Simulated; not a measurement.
# CoSiAu2S4, a composed functional: a self-consistent calculation at fixed positions

Program: an electronic-structure code (development build), plane waves with its own PAW datasets. The cell is a known structure type with other elements put in, then strained and with its atoms displaced. It was generated, and needn't be a real material.

## Input

Lengths are in Å, energies in eV and positions fractional. Keys for the starting density, mixing and convergence are left out.

```yaml
crystal:
  lattice:
    - [-0.040308, 5.430847, -0.017214]
    - [5.453948, -0.040308, 0.024186]
    - [2.683122, 2.712135, -5.313328]
  atoms:
    - { symbol: Co, position: [0.023586, 0.974247, 0.970567] }
    - { symbol: Si, position: [0.49935, 0.501191, 0.018861] }
    - { symbol: Au, position: [0.748999, 0.261229, 0.482356] }
    - { symbol: Au, position: [0.244219, 0.736421, 0.500104] }
    - { symbol: S, position: [0.412299, 0.376963, 0.778953] }
    - { symbol: S, position: [0.567527, 0.157739, 0.23683] }
    - { symbol: S, position: [0.894752, 0.820187, 0.78853] }
    - { symbol: S, position: [0.116427, 0.588845, 0.291084] }
kpoints:
  mp_grid: { grid: [4, 4, 4], shift: [0.5, 0.0, 0.0] }
magnetization:
  spin_polarized: false
scf:
  occupations: { method: fermi_dirac, width: 0.0563 }
  lower_state_search: "off"
hamiltonian:
  pseudopotentials: { kind: paw }
  xc: { exchange: { slater: 0.27, b88: 0.73 }, correlation: vwn5 }
basis:
  ecutwfc: 420
```

## Result

- Free energy: -35750.7038 eV per cell, -4468.8380 eV per atom (its zero depends on the PAW datasets)
- Energy extrapolated to zero smearing: -35750.6573 eV per cell
- Valence electrons: 83
- k-points at the start of the run: 32
- Spin: not polarised

Electrons near each atom are the smooth valence density's integral over a sphere (radii in Å: Co 1.39, Si 1.40, Au 1.40, S 1.32). The spheres may overlap, only waves up to 11 Å⁻¹ are summed, and the values aren't ionic charges.

| Atom | Electrons |
|---|---|
| Co 1 | 16.56 |
| Si 2 | 4.00 |
| Au 3 | 18.10 |
| Au 4 | 18.26 |
| S 5 | 5.56 |
| S 6 | 5.70 |
| S 7 | 5.77 |
| S 8 | 5.85 |

Long-wave Fourier components of the smooth valence density, as its integral over the cell times exp(-iG·r), in electrons:

| h k l | d, Å | Re | Im |
|---|---|---|---|
| 0 0 1 | 5.317 | -13.3 | 0.69 |
| 0 1 0 | 4.870 | 7.39 | 1.90 |
| 1 0 1 | 4.848 | 11.5 | 2.56 |
| 0 1 1 | 4.835 | 11.2 | 4.85 |
| 1 0 0 | 4.824 | 11.9 | -2.87 |
| 1 -1 0 | 3.877 | -12.7 | -8.49 |
| 1 1 1 | 3.820 | -12.2 | 2.80 |
| 1 -1 1 | 3.148 | 40.4 | 9.45 |
| 1 -1 -1 | 3.116 | 37.3 | -17.8 |
| 1 1 0 | 3.105 | 36.8 | 11.7 |
| 1 1 2 | 3.099 | 34.7 | -2.29 |
| 0 1 -1 | 2.984 | 16.7 | -0.77 |
| 1 0 2 | 2.977 | 10.8 | 4.55 |
| 0 1 2 | 2.960 | 10.4 | 5.83 |

This state isn't known to be the ground state.
